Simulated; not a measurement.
# Ga4Pt4Mn4, a composed functional: a self-consistent calculation at fixed positions

Program: an electronic-structure code (development build), plane waves with its own PAW datasets. The cell is a slab in vacuum. It was generated, and needn't be a real material.

## Input

Lengths are in Å, energies in eV and positions fractional. Keys for the starting density, mixing and convergence are left out.

```yaml
crystal:
  lattice:
    - [5.647166, 0.0, 0.0]
    - [0.030541, -4.38288, 0.0]
    - [0.0, 0.0, 23.44907338]
  atoms:
    - { symbol: Ga, position: [0.778437, 0.937597, 0.41491234] }
    - { symbol: Ga, position: [0.785952, 0.378023, 0.57163269] }
    - { symbol: Ga, position: [0.275791, 0.438977, 0.36250582] }
    - { symbol: Ga, position: [0.249563, 0.913819, 0.52159917] }
    - { symbol: Pt, position: [0.265447, 0.913579, 0.41880023] }
    - { symbol: Pt, position: [0.249568, 0.377125, 0.5600903] }
    - { symbol: Pt, position: [0.791098, 0.357367, 0.36248767] }
    - { symbol: Pt, position: [0.725522, 0.885778, 0.51773108] }
    - { symbol: Mn, position: [0.004972, 0.403058, 0.47535949] }
    - { symbol: Mn, position: [0.012226, 0.931225, 0.62759045] }
    - { symbol: Mn, position: [0.517939, 0.436747, 0.46488644] }
    - { symbol: Mn, position: [0.519933, 0.838742, 0.63751233] }
kpoints:
  mp_grid: { grid: [3, 4, 1], shift: [0.5, 0.5, 0.0] }
magnetization:
  spin_polarized: false
scf:
  occupations: { method: gaussian, width: 0.0271 }
  lower_state_search: "off"
hamiltonian:
  pseudopotentials: { kind: paw }
  xc: { exchange: b88, correlation: lda }
efield:
  axis: 3
  dipole_correction: true
basis:
  ecutwfc: 420
```

## Result

- Free energy: -81648.7690 eV per cell, -6804.0641 eV per atom (its zero depends on the PAW datasets)
- Energy extrapolated to zero smearing: -81648.7611 eV per cell
- Valence electrons: 184
- k-points at the start of the run: 6
- Spin: not polarised

Electrons near each atom are the smooth valence density's integral over a sphere (radii in Å: Ga 1.40, Pt 1.40, Mn 1.40). The spheres may overlap, only waves up to 11 Å⁻¹ are summed, and the values aren't ionic charges.

| Atom | Electrons |
|---|---|
| Ga 1 | 12.46 |
| Ga 2 | 12.16 |
| Ga 3 | 11.98 |
| Ga 4 | 12.63 |
| Pt 5 | 17.07 |
| Pt 6 | 17.22 |
| Pt 7 | 16.98 |
| Pt 8 | 17.15 |
| Mn 9 | 14.49 |
| Mn 10 | 14.01 |
| Mn 11 | 14.37 |
| Mn 12 | 13.90 |

Long-wave Fourier components of the smooth valence density, as the integral over the cell of the density times exp(-iG·r), in electrons:

| h k l | d, Å | Re | Im |
|---|---|---|---|
| 0 0 1 | 23.449 | -155 | -6.28 |
| 0 0 2 | 11.725 | 84.3 | 8.17 |
| 0 0 3 | 7.816 | -13.6 | -4.74 |
| 0 0 4 | 5.862 | -23.6 | -1.15 |
| 1 0 0 | 5.647 | 3.12 | 0.80 |
| 1 0 1 | 5.490 | -1.36 | -0.25 |
| 1 0 -1 | 5.490 | -4.13 | 1.05 |
| 1 0 2 | 5.088 | -0.14 | -3.58 |
| 1 0 -2 | 5.088 | 3.20 | -1.99 |
| 0 0 5 | 4.690 | 20.5 | 5.68 |
| 1 0 3 | 4.577 | 1.44 | 7.96 |
| 1 0 -3 | 4.577 | -0.36 | -0.28 |
| 0 1 0 | 4.383 | 1.40 | -2.39 |
| 0 1 1 | 4.308 | -15.4 | 18.0 |

This state isn't known to be the ground state. Spin polarisation was switched off, and a magnetic state may lie much lower.
